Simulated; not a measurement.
# Ti12O23, PBE +U: a self-consistent calculation at fixed positions

Program: an electronic-structure code (development build), plane waves with its own PAW datasets. The cell is a crystal's, with a point defect. It was generated, and needn't be a real material.

## Input

Lengths are in Å, energies in eV and positions fractional. Keys for the starting density, mixing and convergence are left out.

```yaml
crystal:
  lattice:
    - [4.58247899, 4.58247899, 0.0]
    - [-4.58247899, 4.58247899, 0.0]
    - [0.0, 0.0, 8.86709685]
  atoms:
    - { symbol: Ti, position: [0.0, 0.0, 0.0] }
    - { symbol: Ti, position: [0.0, 0.0, 0.333333333] }
    - { symbol: Ti, position: [0.0, 0.0, 0.666666667] }
    - { symbol: Ti, position: [0.5, 0.5, 0.0] }
    - { symbol: Ti, position: [0.5, 0.5, 0.333333333] }
    - { symbol: Ti, position: [0.5, 0.5, 0.666666667] }
    - { symbol: Ti, position: [0.5, 0.0, 0.166666667] }
    - { symbol: Ti, position: [0.5, 0.0, 0.5] }
    - { symbol: Ti, position: [0.5, 0.0, 0.833333333] }
    - { symbol: Ti, position: [0.0, 0.5, 0.166666667] }
    - { symbol: Ti, position: [0.0, 0.5, 0.5] }
    - { symbol: Ti, position: [0.0, 0.5, 0.833333333], spin: 1.0 }
    - { symbol: O, position: [0.304, 0.0, 0.0] }
    - { symbol: O, position: [0.304, 0.0, 0.333333333] }
    - { symbol: O, position: [0.304, 0.0, 0.666666667] }
    - { symbol: O, position: [0.798336064, 0.5, 0.004816272] }
    - { symbol: O, position: [0.804, 0.5, 0.333333333] }
    - { symbol: O, position: [0.798336064, 0.5, 0.661850395] }
    - { symbol: O, position: [0.696, 0.0, 0.0] }
    - { symbol: O, position: [0.696, 0.0, 0.333333333] }
    - { symbol: O, position: [0.696, 0.0, 0.666666667] }
    - { symbol: O, position: [0.201663936, 0.5, 0.004816272] }
    - { symbol: O, position: [0.196, 0.5, 0.333333333] }
    - { symbol: O, position: [0.201663936, 0.5, 0.661850395] }
    - { symbol: O, position: [0.5, 0.696, 0.166666667] }
    - { symbol: O, position: [0.5, 0.696, 0.5] }
    - { symbol: O, position: [0.5, 0.696, 0.833333333] }
    - { symbol: O, position: [0.0, 0.196, 0.166666667] }
    - { symbol: O, position: [0.0, 0.196, 0.5] }
    - { symbol: O, position: [0.0, 0.187310548, 0.833333333] }
    - { symbol: O, position: [0.5, 0.304, 0.166666667] }
    - { symbol: O, position: [0.5, 0.304, 0.5] }
    - { symbol: O, position: [0.5, 0.304, 0.833333333] }
    - { symbol: O, position: [0.0, 0.804, 0.166666667] }
    - { symbol: O, position: [0.0, 0.804, 0.5] }
kpoints:
  mp_grid: { grid: [3, 3, 2], shift: [0.5, 0.5, 0.0] }
magnetization:
  spin_polarized: true
scf:
  occupations: { method: fermi_dirac, width: 0.0973 }
hamiltonian:
  pseudopotentials: { kind: paw }
  xc: pbe
  hubbard:
    projectors: all-electron-ortho-atomic
    sites: [{ species: Ti, l: d, u_eff: 4.18 }]
basis:
  ecutwfc: 420
total_charge: 1
```

## Result

- Free energy: -43062.6121 eV per cell, -1230.3603 eV per atom (its zero depends on the PAW datasets)
- Energy extrapolated to zero smearing: -43062.6110 eV per cell
- Valence electrons: 281
- k-points at the start of the run: 8
- Spin: collinear

Electrons near each atom are the smooth valence density's integral over a sphere (radii in Å: Ti 1.40, O 0.95). The spheres may overlap, only waves up to 11 Å⁻¹ are summed, and the values aren't ionic charges. The spin moments are the program's own, from other spheres that don't overlap.

| Atom | Electrons | Spin moment, μB |
|---|---|---|
| Ti 1 | 11.64 | 0.11 |
| Ti 2 | 11.85 | 0.00 |
| Ti 3 | 11.64 | 0.11 |
| Ti 4 | 11.96 | 0.00 |
| Ti 5 | 11.85 | 0.00 |
| Ti 6 | 11.96 | 0.00 |
| Ti 7 | 11.85 | 0.00 |
| Ti 8 | 11.85 | 0.00 |
| Ti 9 | 11.86 | 0.00 |
| Ti 10 | 11.88 | 0.00 |
| Ti 11 | 11.88 | 0.00 |
| Ti 12 | 11.25 | 0.22 |
| O 13 | 5.80 | 0.00 |
| O 14 | 5.80 | 0.00 |
| O 15 | 5.80 | 0.00 |
| O 16 | 5.79 | -0.01 |
| O 17 | 5.80 | 0.00 |
| O 18 | 5.79 | -0.01 |
| O 19 | 5.80 | 0.00 |
| O 20 | 5.80 | 0.00 |
| O 21 | 5.80 | 0.00 |
| O 22 | 5.79 | -0.01 |
| O 23 | 5.80 | 0.00 |
| O 24 | 5.79 | -0.01 |
| O 25 | 5.80 | 0.00 |
| O 26 | 5.80 | 0.00 |
| O 27 | 5.81 | 0.00 |
| O 28 | 5.79 | 0.00 |
| O 29 | 5.79 | 0.00 |
| O 30 | 5.80 | -0.02 |
| O 31 | 5.80 | 0.00 |
| O 32 | 5.80 | 0.00 |
| O 33 | 5.80 | 0.00 |
| O 34 | 5.80 | -0.01 |
| O 35 | 5.80 | -0.01 |

Long-wave Fourier components of the smooth valence density, as its integral over the cell times exp(-iG·r), in electrons:

| h k l | d, Å | Re | Im |
|---|---|---|---|
| 0 0 1 | 8.867 | -3.29 | -5.70 |
| 0 1 0 | 6.481 | -1.64 | -5.31 |
| 1 0 0 | 6.481 | -6.66 | 0.00 |
| 0 1 1 | 5.232 | 4.01 | -3.45 |
| 0 1 -1 | 5.232 | -4.99 | -1.75 |
| 1 0 1 | 5.232 | -3.09 | -5.35 |
| 1 0 -1 | 5.232 | -3.09 | 5.35 |
| 1 1 0 | 4.582 | -0.78 | -5.02 |
| 1 -1 0 | 4.582 | -0.78 | 5.02 |
| 0 0 2 | 4.434 | 3.25 | -5.64 |
| 1 1 1 | 4.071 | 3.75 | -3.26 |
| 1 1 -1 | 4.071 | -4.70 | -1.62 |
| 1 -1 1 | 4.071 | -4.70 | 1.62 |
| 1 -1 -1 | 4.071 | 3.75 | 3.26 |

This state isn't known to be the ground state.
